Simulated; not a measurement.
# Nb4H8, PBE: a self-consistent calculation at fixed positions

Program: an electronic-structure code (development build), plane waves with its own PAW datasets. The cell is a slab in vacuum. It was generated, and needn't be a real material.

## Input

Lengths are in Å, energies in eV and positions fractional. Keys for the starting density, mixing and convergence are left out.

```yaml
crystal:
  lattice:
    - [3.213909, 0.0, 0.0]
    - [0.000155, 4.547072, 0.0]
    - [0.0, 0.0, 17.101283]
  atoms:
    - { symbol: Nb, position: [0.248905, 0.259047, 0.045865] }
    - { symbol: Nb, position: [0.747614, 0.753036, 0.140105] }
    - { symbol: Nb, position: [0.239987, 0.242435, 0.233302] }
    - { symbol: Nb, position: [0.74681, 0.753401, 0.33492] }
    - { symbol: H, position: [0.750033, 0.50701, 0.046497] }
    - { symbol: H, position: [0.252822, 0.995721, 0.140875] }
    - { symbol: H, position: [0.756991, 0.497291, 0.234565] }
    - { symbol: H, position: [0.232905, 0.01506, 0.331211] }
    - { symbol: H, position: [0.747925, 0.009501, 0.046] }
    - { symbol: H, position: [0.253925, 0.493836, 0.143546] }
    - { symbol: H, position: [0.753928, 0.995396, 0.238305] }
    - { symbol: H, position: [0.255112, 0.504709, 0.326283] }
kpoints:
  mp_grid: { grid: [6, 4, 1], shift: [0.0, 0.5, 0.0] }
magnetization:
  spin_polarized: false
scf:
  occupations: { method: fermi_dirac }
  lower_state_search: "off"
hamiltonian:
  pseudopotentials: { kind: paw }
  xc: pbe
basis:
  ecutwfc: 420
```

## Result

- Free energy: -18334.9606 eV per cell, -1527.9134 eV per atom (its zero depends on the PAW datasets)
- Energy extrapolated to zero smearing: -18334.8466 eV per cell
- Valence electrons: 60
- k-points at the start of the run: 12
- Spin: not polarised

Electrons near each atom are the smooth valence density's integral over a sphere (radii in Å: Nb 1.40, H 0.66). The spheres may overlap, only waves up to 11 Å⁻¹ are summed, and the values aren't ionic charges.

| Atom | Electrons |
|---|---|
| Nb 1 | 11.29 |
| Nb 2 | 11.46 |
| Nb 3 | 11.49 |
| Nb 4 | 11.23 |
| H 5 | 0.72 |
| H 6 | 0.76 |
| H 7 | 0.73 |
| H 8 | 0.71 |
| H 9 | 0.72 |
| H 10 | 0.75 |
| H 11 | 0.75 |
| H 12 | 0.72 |

Long-wave Fourier components of the smooth valence density, as its integral over the cell times exp(-iG·r), in electrons:

| h k l | d, Å | Re | Im |
|---|---|---|---|
| 0 0 1 | 17.101 | 17.5 | -42.8 |
| 0 0 2 | 8.551 | -11.4 | -11.9 |
| 0 0 3 | 5.700 | 5.75 | -3.68 |
| 0 1 0 | 4.547 | 0.31 | -0.05 |
| 0 1 1 | 4.394 | 2.72 | -9.18 |
| 0 1 -1 | 4.394 | -3.70 | -8.00 |
| 0 0 4 | 4.275 | -1.29 | -11.1 |
| 0 1 2 | 4.015 | -6.54 | -4.39 |
| 0 1 -2 | 4.015 | 4.76 | -4.90 |
| 0 1 3 | 3.555 | 5.11 | -1.14 |
| 0 1 -3 | 3.555 | -5.70 | -2.24 |
| 0 0 5 | 3.420 | -1.78 | -0.42 |
| 1 0 0 | 3.214 | 0.33 | -0.04 |
| 1 0 1 | 3.159 | 1.83 | -5.30 |

This state isn't known to be the ground state.
